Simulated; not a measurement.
# Pt4Yb2, PBE: a self-consistent calculation at fixed positions

Program: an electronic-structure code (development build), plane waves with its own PAW datasets. The cell is a known structure type with other elements put in, then strained and with its atoms displaced. It was generated, and needn't be a real material.

## Input

Lengths are in Å, energies in eV and positions fractional. Keys for the starting density, mixing and convergence are left out.

```yaml
crystal:
  lattice:
    - [-0.020758, 3.733298, 3.743025]
    - [3.789139, -0.027289, 3.749556]
    - [3.792175, 3.742864, -0.030325]
  atoms:
    - { symbol: Pt, position: [0.641982, 0.58358, 0.64389] }
    - { symbol: Pt, position: [0.143203, 0.63403, 0.623952] }
    - { symbol: Pt, position: [0.615366, 0.628408, 0.138511] }
    - { symbol: Pt, position: [0.632103, 0.132686, 0.612334] }
    - { symbol: Yb, position: [0.007786, 0.001585, 0.005564] }
    - { symbol: Yb, position: [0.245736, 0.235754, 0.27422] }
kpoints:
  mp_grid: { grid: [4, 4, 4], shift: [0.0, 0.5, 0.5] }
magnetization:
  spin_polarized: false
scf:
  occupations: { method: fermi_dirac }
  lower_state_search: "off"
hamiltonian:
  pseudopotentials: { kind: paw }
  xc: pbe
basis:
  ecutwfc: 420
```

## Result

- Free energy: -77687.6341 eV per cell, -12947.9390 eV per atom (its zero depends on the PAW datasets)
- Energy extrapolated to zero smearing: -77687.4804 eV per cell
- Valence electrons: 120
- k-points at the start of the run: 32
- Spin: not polarised

Electrons near each atom are the smooth valence density's integral over a sphere (radii in Å: Pt 1.40, Yb 1.40). The spheres may overlap, only waves up to 11 Å⁻¹ are summed, and the values aren't ionic charges.

| Atom | Electrons |
|---|---|
| Pt 1 | 17.25 |
| Pt 2 | 17.23 |
| Pt 3 | 17.21 |
| Pt 4 | 17.24 |
| Yb 5 | 22.13 |
| Yb 6 | 22.15 |

Long-wave Fourier components of the smooth valence density, as the integral over the cell of the density times exp(-iG·r), in electrons:

| h k l | d, Å | Re | Im |
|---|---|---|---|
| 0 0 1 | 4.371 | -3.72 | -0.77 |
| 0 1 0 | 4.367 | -0.43 | -2.44 |
| 1 0 0 | 4.356 | 0.03 | -0.93 |
| 1 1 1 | 4.324 | -2.04 | 0.58 |
| 0 1 1 | 3.801 | 2.17 | 0.40 |
| 1 1 0 | 3.761 | 5.99 | -3.32 |
| 1 0 1 | 3.752 | -0.68 | 1.03 |
| 1 0 -1 | 2.682 | 30.3 | 1.19 |
| 1 -1 0 | 2.676 | 29.7 | -3.70 |
| 0 1 -1 | 2.669 | 29.3 | 7.61 |
| 1 2 1 | 2.665 | 30.4 | -5.75 |
| 1 1 2 | 2.664 | 29.9 | -3.60 |
| 2 1 1 | 2.643 | 30.4 | 0.63 |
| 1 -1 -1 | 2.292 | 22.1 | 26.3 |

This state isn't known to be the ground state.
